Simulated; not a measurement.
# CrKP2S7, PBE: a self-consistent calculation at fixed positions

Program: an electronic-structure code (development build), plane waves with its own PAW datasets. The cell is strained, with displaced atoms. It was generated, and needn't be a real material.

## Input

Lengths are in Å, energies in eV and positions fractional. Keys for the starting density, mixing and convergence are left out.

```yaml
crystal:
  lattice:
    - [4.212542, 4.842131, 0.010611]
    - [4.190995, -4.82299, -0.063266]
    - [0.902635, -0.046161, -6.105408]
  atoms:
    - { symbol: Cr, position: [0.491276, 0.492751, 0.999958] }
    - { symbol: K, position: [0.093398, 0.901891, 0.506095] }
    - { symbol: P, position: [0.057162, 0.351736, 0.913309] }
    - { symbol: P, position: [0.653264, 0.955554, 0.080063] }
    - { symbol: S, position: [0.825747, 0.484568, 0.772202] }
    - { symbol: S, position: [0.523658, 0.181927, 0.226423] }
    - { symbol: S, position: [0.509429, 0.862877, 0.822372] }
    - { symbol: S, position: [0.131608, 0.487937, 0.174655] }
    - { symbol: S, position: [0.302598, 0.368445, 0.698169] }
    - { symbol: S, position: [0.629697, 0.695501, 0.280439] }
    - { symbol: S, position: [0.990568, 0.013909, 0.009534] }
kpoints:
  mp_grid: { grid: [3, 3, 3], shift: [0.0, 0.5, 0.0] }
magnetization:
  spin_polarized: false
scf:
  occupations: { method: fermi_dirac }
  lower_state_search: "off"
hamiltonian:
  pseudopotentials: { kind: paw }
  xc: pbe
basis:
  ecutwfc: 420
```

## Result

- Free energy: -12745.6293 eV per cell, -1158.6936 eV per atom (its zero depends on the PAW datasets)
- Energy extrapolated to zero smearing: -12745.4711 eV per cell
- Valence electrons: 75
- k-points at the start of the run: 14
- Spin: not polarised

Electrons near each atom are the smooth valence density's integral over a sphere (radii in Å: Cr 1.40, K 1.40, P 1.39, S 1.32). The spheres may overlap, only waves up to 11 Å⁻¹ are summed, and the values aren't ionic charges.

| Atom | Electrons |
|---|---|
| Cr 1 | 13.38 |
| K 2 | 7.81 |
| P 3 | 5.81 |
| P 4 | 5.77 |
| S 5 | 5.46 |
| S 6 | 5.49 |
| S 7 | 5.46 |
| S 8 | 5.50 |
| S 9 | 5.54 |
| S 10 | 5.57 |
| S 11 | 5.49 |

Long-wave Fourier components of the smooth valence density, as its integral over the cell times exp(-iG·r), in electrons:

| h k l | d, Å | Re | Im |
|---|---|---|---|
| 1 0 0 | 6.320 | -9.18 | -2.04 |
| 0 1 0 | 6.278 | -9.71 | 0.77 |
| 0 0 1 | 6.099 | 19.7 | 0.03 |
| 1 -1 0 | 4.832 | 14.3 | 3.54 |
| 0 1 1 | 4.678 | -9.85 | -8.67 |
| 1 0 1 | 4.641 | -9.25 | 8.13 |
| 1 0 -1 | 4.173 | -14.0 | 0.94 |
| 1 1 0 | 4.153 | 4.83 | 1.33 |
| 0 1 -1 | 4.124 | -13.0 | -1.74 |
| 1 -1 -1 | 3.817 | 6.41 | 11.4 |
| 1 -1 1 | 3.759 | 6.74 | 10.9 |
| 1 1 1 | 3.705 | 9.18 | 0.25 |
| 1 1 -1 | 3.212 | -1.87 | 0.94 |
| 2 0 0 | 3.160 | 16.4 | -9.13 |

This state isn't known to be the ground state.
